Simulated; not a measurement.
# Lu2Rh4, PBE: a self-consistent calculation at fixed positions

Program: an electronic-structure code (development build), plane waves with its own PAW datasets. The cell matches entry 1523661 of the Crystallography Open Database, at 1.052 times its volume per atom.

## Input

Lengths are in Å, energies in eV and positions fractional. Keys for the starting density, mixing and convergence are left out.

```yaml
crystal:
  lattice:
    - [0.0, 3.740347, 3.740347]
    - [3.740347, 0.0, 3.740347]
    - [3.740347, 3.740347, 0.0]
  atoms:
    - { symbol: Lu, position: [0.0, 0.0, 0.0] }
    - { symbol: Lu, position: [0.25, 0.25, 0.25] }
    - { symbol: Rh, position: [0.625, 0.625, 0.625] }
    - { symbol: Rh, position: [0.125, 0.625, 0.625] }
    - { symbol: Rh, position: [0.625, 0.625, 0.125] }
    - { symbol: Rh, position: [0.625, 0.125, 0.625] }
kpoints:
  mp_grid: { grid: [4, 4, 4], shift: [0.0, 0.0, 0.0] }
magnetization:
  spin_polarized: false
scf:
  occupations: { method: fermi_dirac, width: 0.1426 }
  lower_state_search: "off"
hamiltonian:
  pseudopotentials: { kind: paw }
  xc: pbe
basis:
  ecutwfc: 420
```

## Result

- Free energy: -55080.8232 eV per cell, -9180.1372 eV per atom (its zero depends on the PAW datasets)
- Energy extrapolated to zero smearing: -55080.6478 eV per cell
- Valence electrons: 118
- k-points at the start of the run: 8
- Spin: not polarised

Electrons near each atom are the smooth valence density's integral over a sphere (radii in Å: Lu 1.40, Rh 1.40). The spheres may overlap, only waves up to 11 Å⁻¹ are summed, and the values aren't ionic charges.

| Atom | Electrons |
|---|---|
| Lu 1 | 22.93 |
| Lu 2 | 22.93 |
| Rh 3 | 16.42 |
| Rh 4 | 16.42 |
| Rh 5 | 16.42 |
| Rh 6 | 16.42 |

Long-wave Fourier components of the smooth valence density, as the integral over the cell of the density times exp(-iG·r), in electrons:

| h k l | d, Å | Re | Im |
|---|---|---|---|
| 0 0 1 | 4.319 | 1.29 | -1.29 |
| 0 1 0 | 4.319 | 1.29 | -1.29 |
| 1 0 0 | 4.319 | 1.29 | -1.29 |
| 1 1 1 | 4.319 | 1.29 | 1.29 |
| 0 1 -1 | 2.645 | 31.6 | 0.00 |
| 1 0 -1 | 2.645 | 31.6 | 0.00 |
| 1 1 2 | 2.645 | 31.6 | 0.00 |
| 1 2 1 | 2.645 | 31.6 | 0.00 |
| 1 -1 0 | 2.645 | 31.6 | 0.00 |
| 2 1 1 | 2.645 | 31.6 | 0.00 |
| 0 1 2 | 2.256 | 25.2 | 25.2 |
| 0 2 1 | 2.256 | 25.2 | 25.2 |
| 1 0 2 | 2.256 | 25.2 | 25.2 |
| 1 1 -1 | 2.256 | 25.2 | -25.2 |

This state isn't known to be the ground state.
